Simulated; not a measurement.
# Co2F4, r2SCAN0: a self-consistent calculation at fixed positions

Program: an electronic-structure code (development build), plane waves with its own PAW datasets. The cell matches entry 2103614 of the Crystallography Open Database, at 1.023 times its volume per atom.

## Input

Lengths are in Å, energies in eV and positions fractional. Keys for the starting density, mixing and convergence are left out.

```yaml
crystal:
  lattice:
    - [4.73099, 0.0, 0.0]
    - [0.0, 4.73099, 0.0]
    - [0.0, 0.0, 3.203262]
  atoms:
    - { symbol: Co, position: [0.0, 0.0, 0.0], spin: 3.0 }
    - { symbol: Co, position: [0.5, 0.5, 0.5], spin: -3.0 }
    - { symbol: F, position: [0.30341, 0.30341, 0.0], spin: 0.0 }
    - { symbol: F, position: [0.19659, 0.80341, 0.5], spin: 0.0 }
    - { symbol: F, position: [0.69659, 0.69659, 0.0], spin: 0.0 }
    - { symbol: F, position: [0.80341, 0.19659, 0.5], spin: 0.0 }
kpoints:
  mp_grid: { grid: [2, 2, 3], shift: [0, 0, 0] }
magnetization:
  spin_polarized: true
scf:
  occupations: { method: fermi_dirac }
hamiltonian:
  pseudopotentials: { kind: paw }
  xc: r2scan0
basis:
  ecutwfc: 500
```

## Result

The hybrid ran on the mesh above. Its free energy and density were then corrected to a 4×4×6 mesh, by adding the change that an r2SCAN run showed between the two meshes.

- Free energy: -13500.2017 eV per cell, -2250.0336 eV per atom (its zero depends on the PAW datasets)
- Valence electrons: 62
- k-points at the start of the run: 6
- Spin: collinear
- Total spin moment of the cell: about 0.0 μB

Electrons near each atom are the smooth valence density's integral over a sphere (radii in Å: Co 1.39, F 0.96). The spheres may overlap, only waves up to 11 Å⁻¹ are summed, and the values aren't ionic charges. The spin moments are the program's own, from other spheres that don't overlap.

| Atom | Electrons | Spin moment, μB |
|---|---|---|
| Co 1 | 16.29 | 2.68 |
| Co 2 | 16.29 | -2.68 |
| F 3 | 6.80 | -0.02 |
| F 4 | 6.80 | 0.02 |
| F 5 | 6.80 | -0.02 |
| F 6 | 6.80 | 0.02 |

Long-wave Fourier components of the smooth valence density, as its integral over the cell times exp(-iG·r), in electrons:

| h k l | d, Å | Re | Im |
|---|---|---|---|
| 1 1 0 | 3.345 | 28.5 | 0.00 |
| 1 -1 0 | 3.345 | 28.5 | 0.00 |
| 0 1 1 | 2.652 | 16.5 | 0.00 |
| 0 1 -1 | 2.652 | 16.5 | 0.00 |
| 1 0 1 | 2.652 | 16.5 | 0.00 |
| 1 0 -1 | 2.652 | 16.5 | 0.00 |
| 0 2 0 | 2.365 | 7.09 | 0.00 |
| 2 0 0 | 2.365 | 7.09 | 0.00 |
| 1 1 1 | 2.314 | -16.5 | 0.00 |
| 1 1 -1 | 2.314 | -16.5 | 0.00 |
| 1 -1 1 | 2.314 | 16.5 | 0.00 |
| 1 -1 -1 | 2.314 | 16.5 | 0.00 |
| 1 2 0 | 2.116 | 10.0 | 0.00 |
| 1 -2 0 | 2.116 | -10.0 | 0.00 |

This state isn't known to be the ground state. A hybrid can settle in a wrong state on a partly filled d or f shell, so these values are doubtful.
